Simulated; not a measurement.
# Hf2Te2Ge2, r2SCAN: a self-consistent calculation at fixed positions

Program: an electronic-structure code (development build), plane waves with its own PAW datasets. The cell is strained, with displaced atoms. It was generated, and needn't be a real material.

## Input

Lengths are in Å, energies in eV and positions fractional. Keys for the starting density, mixing and convergence are left out.

```yaml
crystal:
  lattice:
    - [3.856761, 0.062611, 0.025532]
    - [0.062611, 3.758915, 0.002001]
    - [0.056078, 0.004395, 8.306883]
  atoms:
    - { symbol: Hf, position: [0.004207, 0.499783, 0.237359] }
    - { symbol: Hf, position: [0.503287, 0.016, 0.744624] }
    - { symbol: Te, position: [0.982551, 0.507116, 0.624875] }
    - { symbol: Te, position: [0.497926, 0.98271, 0.378327] }
    - { symbol: Ge, position: [0.001665, 0.987145, 0.00279] }
    - { symbol: Ge, position: [0.504404, 0.503404, 0.002207] }
kpoints:
  mp_grid: { grid: [5, 5, 2], shift: [0.5, 0.5, 0.0] }
magnetization:
  spin_polarized: false
scf:
  occupations: { method: fermi_dirac }
  lower_state_search: "off"
hamiltonian:
  pseudopotentials: { kind: paw }
  xc: r2scan
basis:
  ecutwfc: 500
```

## Result

- Free energy: -54065.4583 eV per cell, -9010.9097 eV per atom (its zero depends on the PAW datasets)
- Energy extrapolated to zero smearing: -54065.4319 eV per cell
- Valence electrons: 112
- k-points at the start of the run: 26
- Spin: not polarised

Electrons near each atom are the smooth valence density's integral over a sphere (radii in Å: Hf 1.40, Te 1.40, Ge 1.40). The spheres may overlap, only waves up to 11 Å⁻¹ are summed, and the values aren't ionic charges.

| Atom | Electrons |
|---|---|
| Hf 1 | 24.10 |
| Hf 2 | 24.03 |
| Te 3 | 14.40 |
| Te 4 | 14.37 |
| Ge 5 | 13.24 |
| Ge 6 | 13.23 |

Long-wave Fourier components of the smooth valence density, as its integral over the cell times exp(-iG·r), in electrons:

| h k l | d, Å | Re | Im |
|---|---|---|---|
| 0 0 1 | 8.306 | 6.49 | -0.15 |
| 0 0 2 | 4.153 | -17.8 | -5.37 |
| 1 0 0 | 3.855 | -0.06 | 1.17 |
| 0 1 0 | 3.757 | -0.19 | 0.80 |
| 1 0 1 | 3.515 | 0.54 | -23.9 |
| 1 0 -1 | 3.479 | 4.18 | 22.6 |
| 0 1 1 | 3.424 | 0.07 | 22.8 |
| 0 1 -1 | 3.422 | -4.63 | -22.9 |
| 1 0 2 | 2.844 | 0.89 | -19.3 |
| 1 0 -2 | 2.807 | -1.24 | 19.5 |
| 0 1 2 | 2.787 | -0.41 | 21.7 |
| 0 1 -2 | 2.785 | 0.87 | -16.4 |
| 0 0 3 | 2.769 | 28.0 | -1.63 |
| 1 1 0 | 2.736 | -31.3 | 0.99 |

This state isn't known to be the ground state.
